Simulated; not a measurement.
# SnTaO6CrCe, a composed functional +U: a self-consistent calculation at fixed positions

Program: an electronic-structure code (development build), plane waves with its own PAW datasets. The cell is a stack of two films. It was generated, and needn't be a real material.

## Input

Lengths are in Å, energies in eV and positions fractional. Keys for the starting density, mixing and convergence are left out.

```yaml
crystal:
  lattice:
    - [3.897582, 0.016089, 0.136772]
    - [-0.016089, -4.095921, -0.009718]
    - [0.290248, 0.020623, 8.640361]
  atoms:
    - { symbol: Sn, position: [0.165141, 0.815334, 0.120691] }
    - { symbol: Ta, position: [0.644, 0.303499, 0.344632] }
    - { symbol: O, position: [0.638786, 0.806212, 0.346348] }
    - { symbol: O, position: [0.124154, 0.315468, 0.354948] }
    - { symbol: O, position: [0.642272, 0.313975, 0.120138] }
    - { symbol: O, position: [0.149225, 0.830112, 0.843508] }
    - { symbol: O, position: [0.657814, 0.338279, 0.842772] }
    - { symbol: O, position: [0.129364, 0.320336, 0.603088] }
    - { symbol: Cr, position: [0.156148, 0.354242, 0.842982], spin: 3.0 }
    - { symbol: Ce, position: [0.643973, 0.822632, 0.612118], spin: 1.0 }
kpoints:
  mp_grid: { grid: [5, 5, 2], shift: [0.5, 0.0, 0.5] }
magnetization:
  spin_polarized: true
scf:
  occupations: { method: fermi_dirac, width: 0.1067 }
hamiltonian:
  pseudopotentials: { kind: paw }
  xc: { exchange: b88, correlation: lyp }
  hubbard:
    projectors: all-electron-ortho-atomic
    sites:
      - { species: Ce, l: f, u_eff: 2.68 }
      - { species: Cr, l: d, u_eff: 3.89 }
basis:
  ecutwfc: 420
```

## Result

- Free energy: -29393.0650 eV per cell, -2939.3065 eV per atom (its zero depends on the PAW datasets)
- Energy extrapolated to zero smearing: -29393.0076 eV per cell
- Valence electrons: 89
- k-points at the start of the run: 25
- Spin: collinear
- Total spin moment of the cell: about 4.4 μB

Electrons near each atom are the smooth valence density's integral over a sphere (radii in Å: Sn 1.40, Ta 1.40, O 0.95, Cr 1.40, Ce 1.40). The spheres may overlap, only waves up to 11 Å⁻¹ are summed, and the values aren't ionic charges. The spin moments are the program's own, from other spheres that don't overlap.

| Atom | Electrons | Spin moment, μB |
|---|---|---|
| Sn 1 | 11.96 | 0.02 |
| Ta 2 | 11.93 | 0.06 |
| O 3 | 5.81 | 0.00 |
| O 4 | 5.83 | -0.01 |
| O 5 | 5.61 | 0.03 |
| O 6 | 5.67 | -0.01 |
| O 7 | 5.67 | -0.01 |
| O 8 | 5.57 | -0.11 |
| Cr 9 | 13.71 | 2.51 |
| Ce 10 | 9.30 | 0.94 |

Long-wave Fourier components of the smooth valence density, as its integral over the cell times exp(-iG·r), in electrons:

| h k l | d, Å | Re | Im |
|---|---|---|---|
| 0 0 1 | 8.625 | 1.28 | -0.86 |
| 0 0 2 | 4.312 | -11.6 | 10.7 |
| 0 1 0 | 4.096 | -7.26 | -10.7 |
| 1 0 0 | 3.891 | 2.56 | -4.74 |
| 0 1 -1 | 3.706 | -3.73 | 6.18 |
| 0 1 1 | 3.694 | 1.85 | -1.74 |
| 1 0 1 | 3.641 | 15.6 | -4.55 |
| 1 0 -1 | 3.459 | -1.99 | -18.4 |
| 1 0 2 | 2.993 | -1.04 | 0.33 |
| 0 1 -2 | 2.976 | -12.7 | 13.6 |
| 0 1 2 | 2.963 | 18.4 | -4.70 |
| 0 0 3 | 2.875 | -7.42 | -2.35 |
| 1 -1 0 | 2.832 | -3.58 | 1.06 |
| 1 1 0 | 2.810 | 0.98 | 0.05 |

This state isn't known to be the ground state. An open f shell has many self-consistent states, and a run often ends in a higher one.
